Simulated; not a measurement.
# TlCs2F6Bi, PBE: a self-consistent calculation at fixed positions

Program: an electronic-structure code (development build), plane waves with its own PAW datasets. The cell is strained, with displaced atoms. It was generated, and needn't be a real material.

## Input

Lengths are in Å, energies in eV and positions fractional. Keys for the starting density, mixing and convergence are left out.

```yaml
crystal:
  lattice:
    - [0.06874, 4.906693, 4.907255]
    - [4.918681, 0.078024, 4.897972]
    - [4.99194, 4.970668, 0.004765]
  atoms:
    - { symbol: Tl, position: [0.495572, 0.532342, 0.504766] }
    - { symbol: Cs, position: [0.290992, 0.204429, 0.225702] }
    - { symbol: Cs, position: [0.759731, 0.739457, 0.77644] }
    - { symbol: F, position: [0.795357, 0.231357, 0.232094] }
    - { symbol: F, position: [0.244678, 0.746391, 0.207954] }
    - { symbol: F, position: [0.221353, 0.753086, 0.740664] }
    - { symbol: F, position: [0.796443, 0.24722, 0.750755] }
    - { symbol: F, position: [0.241291, 0.262807, 0.722808] }
    - { symbol: F, position: [0.799139, 0.763259, 0.236148] }
    - { symbol: Bi, position: [0.039482, 0.924142, 0.996651] }
kpoints:
  mp_grid: { grid: [3, 3, 3], shift: [0.5, 0.5, 0.5] }
magnetization:
  spin_polarized: false
scf:
  occupations: { method: fermi_dirac }
  lower_state_search: "off"
hamiltonian:
  pseudopotentials: { kind: paw }
  xc: pbe
basis:
  ecutwfc: 420
```

## Result

- Free energy: -40038.3725 eV per cell, -4003.8372 eV per atom (its zero depends on the PAW datasets)
- Energy extrapolated to zero smearing: -40038.3725 eV per cell
- Valence electrons: 88
- k-points at the start of the run: 14
- Spin: not polarised

Electrons near each atom are the smooth valence density's integral over a sphere (radii in Å: Tl 1.40, Cs 1.40, F 0.96, Bi 1.40). The spheres may overlap, only waves up to 11 Å⁻¹ are summed, and the values aren't ionic charges.

| Atom | Electrons |
|---|---|
| Tl 1 | 11.20 |
| Cs 2 | 6.67 |
| Cs 3 | 6.68 |
| F 4 | 6.62 |
| F 5 | 6.71 |
| F 6 | 6.73 |
| F 7 | 6.64 |
| F 8 | 6.63 |
| F 9 | 6.73 |
| Bi 10 | 12.82 |

Long-wave Fourier components of the smooth valence density, as its integral over the cell times exp(-iG·r), in electrons:

| h k l | d, Å | Re | Im |
|---|---|---|---|
| 1 1 1 | 5.724 | 4.11 | 4.53 |
| 0 0 1 | 5.716 | 4.85 | 0.81 |
| 1 0 0 | 5.618 | 7.37 | -3.61 |
| 0 1 0 | 5.604 | 2.45 | 7.40 |
| 0 1 1 | 4.919 | 21.6 | 1.96 |
| 1 1 0 | 4.900 | 22.4 | 1.66 |
| 1 0 1 | 4.898 | 22.7 | -0.11 |
| 1 1 2 | 3.522 | 13.1 | -2.40 |
| 1 0 -1 | 3.473 | 12.7 | -1.63 |
| 1 2 1 | 3.470 | 9.45 | 4.84 |
| 2 1 1 | 3.469 | 14.2 | 1.10 |
| 0 1 -1 | 3.459 | 12.0 | 7.17 |
| 1 -1 0 | 3.422 | 10.2 | -4.09 |
| 0 1 2 | 2.988 | -1.80 | 5.72 |

This state isn't known to be the ground state.
